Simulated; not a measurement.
# Lu, HSE06: a self-consistent calculation at fixed positions

Program: an electronic-structure code (development build), plane waves with its own PAW datasets. The cell is a known structure type with other elements put in, at an estimated volume. It was generated, and needn't be a real material.

## Input

Lengths are in Å, energies in eV and positions fractional. Keys for the starting density, mixing and convergence are left out.

```yaml
crystal:
  lattice:
    - [0.0, 3.579748, 0.0]
    - [3.579748, 0.0, 0.0]
    - [1.789874, 1.789874, -3.004818]
  atoms:
    - { symbol: Lu, position: [0.0, 0.0, 0.0] }
kpoints:
  mp_grid: { grid: [4, 4, 4], shift: [0, 0, 0] }
magnetization:
  spin_polarized: false
scf:
  occupations: { method: fermi_dirac }
hamiltonian:
  pseudopotentials: { kind: paw }
  xc: hse06
basis:
  ecutwfc: 420
```

## Result

The hybrid ran on the mesh above. Its free energy and density were then corrected to a 6×6×6 mesh, by adding the change that a PBE run showed between the two meshes.

- Free energy: -14731.8786 eV per cell, -14731.8786 eV per atom (its zero depends on the PAW datasets)
- Valence electrons: 25
- k-points at the start of the run: 13
- Spin: not polarised

Electrons near each atom are the smooth valence density's integral over a sphere (radii in Å: Lu 1.40). The spheres may overlap, only waves up to 11 Å⁻¹ are summed, and the values aren't ionic charges.

| Atom | Electrons |
|---|---|
| Lu 1 | 22.59 |

Long-wave Fourier components of the smooth valence density, as its integral over the cell times exp(-iG·r), in electrons:

| h k l | d, Å | Re | Im |
|---|---|---|---|
| 0 1 0 | 3.075 | 17.3 | 0.00 |
| 0 1 1 | 3.075 | 17.3 | 0.00 |
| 1 0 0 | 3.075 | 17.3 | 0.00 |
| 1 0 1 | 3.075 | 17.3 | 0.00 |
| 0 0 1 | 3.005 | 17.0 | 0.00 |
| 1 1 1 | 2.531 | 15.4 | 0.00 |
| 1 -1 0 | 2.531 | 15.4 | 0.00 |
| 1 1 0 | 1.936 | 12.3 | 0.00 |
| 1 -1 1 | 1.936 | 12.3 | 0.00 |
| 1 -1 -1 | 1.936 | 12.3 | 0.00 |
| 1 1 2 | 1.936 | 12.3 | 0.00 |
| 0 2 1 | 1.790 | 11.1 | 0.00 |
| 2 0 1 | 1.790 | 11.1 | 0.00 |
| 0 1 2 | 1.748 | 10.8 | 0.00 |

This state isn't known to be the ground state.
